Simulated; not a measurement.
# Cl6K2Mn, r2SCAN: a self-consistent calculation at fixed positions

Program: an electronic-structure code (development build), plane waves with its own PAW datasets. The cell is a slab in vacuum. It was generated, and needn't be a real material.

## Input

Lengths are in Å, energies in eV and positions fractional. Keys for the starting density, mixing and convergence are left out.

```yaml
crystal:
  lattice:
    - [6.779924, 0.0, 0.0]
    - [-0.17755, -9.585893, 0.0]
    - [0.0, 0.0, 13.560044]
  atoms:
    - { symbol: Cl, position: [0.120787, 0.878866, 0.06013] }
    - { symbol: Cl, position: [0.397838, 0.616173, 0.191768] }
    - { symbol: Cl, position: [0.153546, 0.380982, 0.072215] }
    - { symbol: Cl, position: [0.386906, 0.145676, 0.188784] }
    - { symbol: Cl, position: [0.628845, 0.380564, 0.07126] }
    - { symbol: Cl, position: [0.647945, 0.882484, 0.057047] }
    - { symbol: K, position: [0.888319, 0.623132, 0.193586] }
    - { symbol: K, position: [0.893757, 0.125212, 0.188053] }
    - { symbol: Mn, position: [0.387527, 0.375516, 0.193151], spin: 4.5 }
kpoints:
  mp_grid: { grid: [3, 2, 1], shift: [0.5, 0.5, 0.0] }
magnetization:
  spin_polarized: true
scf:
  occupations: { method: cold, width: 0.0454 }
hamiltonian:
  pseudopotentials: { kind: paw }
  xc: r2scan
basis:
  ecutwfc: 500
```

## Result

- Free energy: -13500.5432 eV per cell, -1500.0604 eV per atom (its zero depends on the PAW datasets)
- Energy extrapolated to zero smearing: -13500.5432 eV per cell
- Valence electrons: 75
- k-points at the start of the run: 3
- Spin: collinear
- Total spin moment of the cell: about 3.0 μB

Electrons near each atom are the smooth valence density's integral over a sphere (radii in Å: Cl 1.28, K 1.40, Mn 1.40). The spheres may overlap, only waves up to 11 Å⁻¹ are summed, and the values aren't ionic charges. The spin moments are the program's own, from other spheres that don't overlap.

| Atom | Electrons | Spin moment, μB |
|---|---|---|
| Cl 1 | 6.01 | -0.48 |
| Cl 2 | 6.19 | -0.03 |
| Cl 3 | 6.20 | 0.01 |
| Cl 4 | 6.23 | -0.01 |
| Cl 5 | 6.19 | 0.02 |
| Cl 6 | 6.00 | -0.51 |
| K 7 | 7.78 | 0.00 |
| K 8 | 7.78 | 0.00 |
| Mn 9 | 14.30 | 3.56 |

Long-wave Fourier components of the smooth valence density, as the integral over the cell of the density times exp(-iG·r), in electrons:

| h k l | d, Å | Re | Im |
|---|---|---|---|
| 0 0 1 | 13.560 | 41.8 | -52.8 |
| 0 1 0 | 9.586 | -10.9 | -10.7 |
| 0 1 1 | 7.827 | -13.6 | 7.17 |
| 0 1 -1 | 7.827 | 7.25 | -14.5 |
| 0 0 2 | 6.780 | -13.4 | -46.0 |
| 1 0 0 | 6.779 | -8.26 | -6.93 |
| 1 0 1 | 6.063 | -9.22 | 5.39 |
| 1 0 -1 | 6.063 | 3.86 | -9.68 |
| 1 -1 0 | 5.584 | 16.3 | -1.17 |
| 0 1 2 | 5.535 | 1.03 | 15.4 |
| 0 1 -2 | 5.535 | 16.9 | 0.74 |
| 1 1 0 | 5.487 | 1.41 | 15.2 |
| 1 -1 1 | 5.163 | 5.51 | -14.3 |
| 1 -1 -1 | 5.163 | 7.81 | 13.7 |

This state isn't known to be the ground state.
